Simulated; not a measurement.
# CdNi3N, HSE06: a self-consistent calculation at fixed positions

Program: an electronic-structure code (development build), plane waves with its own PAW datasets. The cell matches entry 1563188 of the Crystallography Open Database, at 0.986 times its volume per atom.

## Input

Lengths are in Å, energies in eV and positions fractional. Keys for the starting density, mixing and convergence are left out.

```yaml
crystal:
  lattice:
    - [3.8305936, 0.0, 0.0]
    - [0.0, 3.8305936, 0.0]
    - [0.0, 0.0, 3.8305936]
  atoms:
    - { symbol: Cd, position: [0.0, 0.0, 0.0] }
    - { symbol: Ni, position: [0.0, 0.5, 0.5], spin: 2.0 }
    - { symbol: Ni, position: [0.5, 0.0, 0.5], spin: 2.0 }
    - { symbol: Ni, position: [0.5, 0.5, 0.0], spin: 2.0 }
    - { symbol: "N", position: [0.5, 0.5, 0.5] }
kpoints:
  mp_grid: { grid: [5, 5, 5], shift: [0, 0, 0] }
magnetization:
  spin_polarized: true
scf:
  occupations: { method: fermi_dirac }
hamiltonian:
  pseudopotentials: { kind: paw }
  xc: hse06
basis:
  ecutwfc: 420
```

## Result

- Free energy: -26155.6102 eV per cell, -5231.1220 eV per atom (its zero depends on the PAW datasets)
- Energy extrapolated to zero smearing: -26155.5945 eV per cell
- Valence electrons: 79
- k-points at the start of the run: 10
- Spin: collinear
- Total spin moment of the cell: about 1.1 μB

Electrons near each atom are the smooth valence density's integral over a sphere (radii in Å: Cd 1.40, Ni 1.38, N 1.02). The spheres may overlap, only waves up to 11 Å⁻¹ are summed, and the values aren't ionic charges. The spin moments are the program's own, from other spheres that don't overlap.

| Atom | Electrons | Spin moment, μB |
|---|---|---|
| Cd 1 | 19.06 | -0.04 |
| Ni 2 | 18.19 | 0.47 |
| Ni 3 | 18.19 | 0.47 |
| Ni 4 | 18.19 | 0.47 |
| N 5 | 5.14 | -0.19 |

Long-wave Fourier components of the smooth valence density, as its integral over the cell times exp(-iG·r), in electrons:

| h k l | d, Å | Re | Im |
|---|---|---|---|
| 0 0 1 | 3.831 | -3.48 | 0.00 |
| 0 1 0 | 3.831 | -3.48 | 0.00 |
| 1 0 0 | 3.831 | -3.48 | 0.00 |
| 0 1 1 | 2.709 | 2.55 | 0.00 |
| 0 1 -1 | 2.709 | 2.55 | 0.00 |
| 1 0 1 | 2.709 | 2.55 | 0.00 |
| 1 0 -1 | 2.709 | 2.55 | 0.00 |
| 1 1 0 | 2.709 | 2.55 | 0.00 |
| 1 -1 0 | 2.709 | 2.55 | 0.00 |
| 1 1 1 | 2.212 | 42.1 | 0.00 |
| 1 1 -1 | 2.212 | 42.1 | 0.00 |
| 1 -1 1 | 2.212 | 42.1 | 0.00 |
| 1 -1 -1 | 2.212 | 42.1 | 0.00 |
| 0 0 2 | 1.915 | 41.1 | 0.00 |

This state isn't known to be the ground state.
